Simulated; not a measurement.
# Ca2Te2, r2SCANh: a self-consistent calculation at fixed positions

Program: an electronic-structure code (development build), plane waves with its own PAW datasets. The cell is strained, with displaced atoms. It was generated, and needn't be a real material.

## Input

Lengths are in Å, energies in eV and positions fractional. Keys for the starting density, mixing and convergence are left out.

```yaml
crystal:
  lattice:
    - [-3.245426, 0.09831, 3.174601]
    - [3.163407, 0.083471, 3.092582]
    - [-0.014839, 6.359088, 0.181781]
  atoms:
    - { symbol: Ca, position: [0.997472, 0.045034, 0.030115] }
    - { symbol: Ca, position: [0.495408, 0.50602, 0.458205] }
    - { symbol: Te, position: [0.122528, 0.016594, 0.473606] }
    - { symbol: Te, position: [0.506917, 0.487902, 0.016252] }
kpoints:
  mp_grid: { grid: [3, 3, 2], shift: [0, 0, 0] }
magnetization:
  spin_polarized: false
scf:
  occupations: { method: gaussian, width: 0.0186 }
hamiltonian:
  pseudopotentials: { kind: paw }
  xc: r2scanh
basis:
  ecutwfc: 500
```

## Result

The hybrid ran on the mesh above. Its free energy and density were then corrected to a 4×4×3 mesh, by adding the change that an r2SCAN run showed between the two meshes.

- Free energy: -17639.3630 eV per cell, -4409.8407 eV per atom (its zero depends on the PAW datasets)
- Valence electrons: 52
- k-points at the start of the run: 10
- Spin: not polarised

Electrons near each atom are the smooth valence density's integral over a sphere (radii in Å: Ca 1.40, Te 1.40). The spheres may overlap, only waves up to 11 Å⁻¹ are summed, and the values aren't ionic charges.

| Atom | Electrons |
|---|---|
| Ca 1 | 8.41 |
| Ca 2 | 8.54 |
| Te 3 | 14.36 |
| Te 4 | 14.32 |

Long-wave Fourier components of the smooth valence density, as the integral over the cell of the density times exp(-iG·r), in electrons:

| h k l | d, Å | Re | Im |
|---|---|---|---|
| 0 0 1 | 6.351 | 0.23 | -7.54 |
| 1 0 0 | 4.535 | -3.56 | -8.31 |
| 0 1 0 | 4.420 | -0.32 | -3.98 |
| 1 0 1 | 3.771 | -7.73 | 8.88 |
| 0 1 1 | 3.695 | -10.2 | -1.91 |
| 1 0 -1 | 3.616 | -4.95 | 8.06 |
| 0 1 -1 | 3.565 | -8.78 | -1.52 |
| 1 -1 0 | 3.204 | 29.3 | -5.26 |
| 0 0 2 | 3.176 | 29.5 | 1.99 |
| 1 1 0 | 3.129 | 27.4 | -8.77 |
| 1 1 1 | 2.873 | 1.75 | 1.46 |
| 1 -1 1 | 2.864 | 1.11 | 1.11 |
| 1 -1 -1 | 2.856 | 2.41 | 10.1 |
| 1 1 -1 | 2.745 | 4.40 | 9.69 |

This state isn't known to be the ground state.
